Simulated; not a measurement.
# Zn2Mn4Ir8, a composed functional: a self-consistent calculation at fixed positions

Program: an electronic-structure code (development build), plane waves with its own PAW datasets. The cell is a known structure type with other elements put in, at an estimated volume. It was generated, and needn't be a real material.

## Input

Lengths are in Å, energies in eV and positions fractional. Keys for the starting density, mixing and convergence are left out.

```yaml
crystal:
  lattice:
    - [0.0, 6.315588, 0.0]
    - [6.315588, 0.0, 0.0]
    - [3.157794, 3.157794, -5.097061]
  atoms:
    - { symbol: Zn, position: [0.0, 0.0, 0.0] }
    - { symbol: Zn, position: [0.75, 0.25, 0.5] }
    - { symbol: Mn, position: [0.875, 0.625, 0.75] }
    - { symbol: Mn, position: [0.375, 0.625, 0.25] }
    - { symbol: Mn, position: [0.375, 0.625, 0.75] }
    - { symbol: Mn, position: [0.375, 0.125, 0.25] }
    - { symbol: Ir, position: [0.613, 0.386, 0.228] }
    - { symbol: Ir, position: [0.136, 0.409, 0.728] }
    - { symbol: Ir, position: [0.159, 0.386, 0.228] }
    - { symbol: Ir, position: [0.136, 0.863, 0.728] }
    - { symbol: Ir, position: [0.137, 0.864, 0.272] }
    - { symbol: Ir, position: [0.614, 0.387, 0.772] }
    - { symbol: Ir, position: [0.591, 0.864, 0.272] }
    - { symbol: Ir, position: [0.614, 0.841, 0.772] }
kpoints:
  mp_grid: { grid: [4, 4, 4], shift: [0.0, 0.0, 0.5] }
magnetization:
  spin_polarized: false
scf:
  occupations: { method: gaussian, width: 0.0134 }
  lower_state_search: "off"
hamiltonian:
  pseudopotentials: { kind: paw }
  xc:
    exchange: { pbe: { weight: 1.0, kappa: 1.262, mu: 0.1802 } }
    correlation: pbe
basis:
  ecutwfc: 420
```

## Result

- Free energy: -117186.5447 eV per cell, -8370.4675 eV per atom (its zero depends on the PAW datasets)
- Energy extrapolated to zero smearing: -117186.5432 eV per cell
- Valence electrons: 220
- k-points at the start of the run: 11
- Spin: not polarised

Electrons near each atom are the smooth valence density's integral over a sphere (radii in Å: Zn 1.40, Mn 1.40, Ir 1.40). The spheres may overlap, only waves up to 11 Å⁻¹ are summed, and the values aren't ionic charges.

| Atom | Electrons |
|---|---|
| Zn 1 | 12.76 |
| Zn 2 | 12.76 |
| Mn 3 | 16.82 |
| Mn 4 | 16.82 |
| Mn 5 | 16.82 |
| Mn 6 | 16.82 |
| Ir 7 | 16.49 |
| Ir 8 | 16.49 |
| Ir 9 | 16.49 |
| Ir 10 | 16.49 |
| Ir 11 | 16.49 |
| Ir 12 | 16.49 |
| Ir 13 | 16.49 |
| Ir 14 | 16.49 |

Long-wave Fourier components of the smooth valence density, as its integral over the cell times exp(-iG·r), in electrons:

| h k l | d, Å | Re | Im |
|---|---|---|---|
| 0 1 0 | 5.369 | -16.7 | 16.7 |
| 0 1 1 | 5.369 | -16.7 | -16.7 |
| 1 0 0 | 5.369 | -16.7 | -16.7 |
| 1 0 1 | 5.369 | -16.7 | 16.7 |
| 1 1 0 | 3.359 | 19.6 | 0.00 |
| 1 1 2 | 3.359 | 19.6 | 0.00 |
| 1 -1 1 | 3.359 | 19.6 | 0.00 |
| 1 -1 -1 | 3.359 | 19.6 | 0.00 |
| 0 2 1 | 3.158 | 19.2 | 0.00 |
| 2 0 1 | 3.158 | 19.2 | 0.00 |
| 0 1 2 | 2.992 | 21.4 | -21.4 |
| 0 1 -1 | 2.992 | 21.4 | 21.4 |
| 1 0 2 | 2.992 | 21.4 | 21.4 |
| 1 0 -1 | 2.992 | 21.4 | -21.4 |

This state isn't known to be the ground state.
